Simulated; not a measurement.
# CH4, PBE: a self-consistent calculation at fixed positions

Program: an electronic-structure code (development build), plane waves with its own PAW datasets. The system is an isolated atom, molecule or cluster in a periodic box.

## Input

Lengths are in Å, energies in eV and positions fractional. Keys for the starting density, mixing and convergence are left out.

```yaml
crystal:
  lattice:
    - [9.864971, 0.0, 0.0]
    - [0.0, 10.053205, 0.0]
    - [0.0, 0.0, 10.06837]
  atoms:
    - { symbol: C, position: [0.494571658, 0.517646769, 0.493327574] }
    - { symbol: H, position: [0.442307952, 0.530217577, 0.584787352] }
    - { symbol: H, position: [0.530173667, 0.415838958, 0.483676984] }
    - { symbol: H, position: [0.423773618, 0.534670508, 0.415212648] }
    - { symbol: H, position: [0.576226382, 0.584161042, 0.48432292] }
kpoints:
  mp_grid: { grid: [1, 1, 1], shift: [0.0, 0.0, 0.0] }
magnetization:
  spin_polarized: false
scf:
  occupations: { method: fermi_dirac }
  lower_state_search: "off"
hamiltonian:
  pseudopotentials: { kind: paw }
  xc: pbe
basis:
  ecutwfc: 420
```

## Result

- Free energy: -315.6325 eV per cell, -63.1265 eV per atom (its zero depends on the PAW datasets)
- Energy extrapolated to zero smearing: -315.6325 eV per cell
- Valence electrons: 8
- k-points at the start of the run: 1
- Spin: not polarised

Electrons near each atom are the smooth valence density's integral over a sphere (radii in Å: C 1.06, H 0.66). The spheres may overlap, only waves up to 11 Å⁻¹ are summed, and the values aren't ionic charges.

| Atom | Electrons |
|---|---|
| C 1 | 4.71 |
| H 2 | 0.91 |
| H 3 | 0.88 |
| H 4 | 0.90 |
| H 5 | 0.92 |

Long-wave Fourier components of the smooth valence density, as its integral over the cell times exp(-iG·r), in electrons:

| h k l | d, Å | Re | Im |
|---|---|---|---|
| 0 0 1 | 10.068 | -7.39 | -0.35 |
| 0 1 0 | 10.053 | -7.34 | 0.81 |
| 1 0 0 | 9.865 | -7.36 | -0.29 |
| 0 1 1 | 7.114 | 6.82 | -0.42 |
| 0 1 -1 | 7.114 | 6.76 | -1.04 |
| 1 0 1 | 7.046 | 6.82 | 0.49 |
| 1 0 -1 | 7.046 | 6.82 | -0.12 |
| 1 1 0 | 7.041 | 6.81 | -0.37 |
| 1 -1 0 | 7.041 | 6.73 | 1.03 |
| 1 1 1 | 5.770 | -6.30 | 0.13 |
| 1 1 -1 | 5.770 | -6.27 | 0.67 |
| 1 -1 1 | 5.770 | -6.22 | -1.13 |
| 1 -1 -1 | 5.770 | -6.27 | -0.60 |
| 0 0 2 | 5.034 | 5.85 | 0.61 |

This state isn't known to be the ground state.
